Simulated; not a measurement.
# F6AuO2, PBE: a self-consistent calculation at fixed positions

Program: an electronic-structure code (development build), plane waves with its own PAW datasets. The cell is disordered. It was generated, and needn't be a real material.

## Input

Lengths are in Å, energies in eV and positions fractional. Keys for the starting density, mixing and convergence are left out.

```yaml
crystal:
  lattice:
    - [5.602142, -0.035974, 0.478028]
    - [-0.068158, 4.452645, -0.755857]
    - [0.349343, -0.446822, 5.010884]
  atoms:
    - { symbol: F, position: [0.757703, 0.593719, 0.407405] }
    - { symbol: F, position: [0.80982, 0.162288, 0.006939] }
    - { symbol: F, position: [0.545357, 0.834069, 0.890272] }
    - { symbol: F, position: [0.325148, 0.619536, 0.38796] }
    - { symbol: Au, position: [0.06816, 0.645455, 0.929794] }
    - { symbol: O, position: [0.279749, 0.080877, 0.653548] }
    - { symbol: O, position: [0.631067, 0.34355, 0.727642] }
    - { symbol: F, position: [0.563441, 0.066684, 0.316511] }
    - { symbol: F, position: [0.294439, 0.196845, 0.105916] }
kpoints:
  mp_grid: { grid: [3, 4, 4], shift: [0.0, 0.0, 0.5] }
magnetization:
  spin_polarized: false
scf:
  occupations: { method: fermi_dirac }
  lower_state_search: "off"
hamiltonian:
  pseudopotentials: { kind: paw }
  xc: pbe
basis:
  ecutwfc: 420
```

## Result

- Free energy: -19104.1537 eV per cell, -2122.6837 eV per atom (its zero depends on the PAW datasets)
- Energy extrapolated to zero smearing: -19103.9262 eV per cell
- Valence electrons: 73
- k-points at the start of the run: 24
- Spin: not polarised

Electrons near each atom are the smooth valence density's integral over a sphere (radii in Å: F 0.96, Au 1.40, O 0.95). The spheres may overlap, only waves up to 11 Å⁻¹ are summed, and the values aren't ionic charges.

| Atom | Electrons |
|---|---|
| F 1 | 6.38 |
| F 2 | 6.40 |
| F 3 | 6.38 |
| F 4 | 6.38 |
| Au 5 | 17.16 |
| O 6 | 5.03 |
| O 7 | 4.97 |
| F 8 | 6.33 |
| F 9 | 6.39 |

Long-wave Fourier components of the smooth valence density, as its integral over the cell times exp(-iG·r), in electrons:

| h k l | d, Å | Re | Im |
|---|---|---|---|
| 1 0 0 | 5.555 | -4.23 | -3.17 |
| 0 0 1 | 4.821 | 13.5 | 2.38 |
| 0 1 0 | 4.368 | -3.11 | 4.46 |
| 1 0 1 | 3.946 | 13.4 | 2.73 |
| 0 1 -1 | 3.741 | 6.08 | 2.76 |
| 1 1 0 | 3.440 | -7.47 | 7.96 |
| 1 -1 0 | 3.427 | -15.3 | -7.30 |
| 1 0 -1 | 3.398 | 11.5 | -7.29 |
| 1 -1 1 | 3.280 | -4.75 | 0.13 |
| 1 1 -1 | 2.952 | -4.56 | 7.23 |
| 0 1 1 | 2.894 | -0.18 | -0.63 |
| 2 0 0 | 2.778 | -5.11 | -6.22 |
| 1 1 1 | 2.670 | -1.13 | 12.2 |
| 2 0 1 | 2.580 | 17.9 | 0.61 |

This state isn't known to be the ground state.
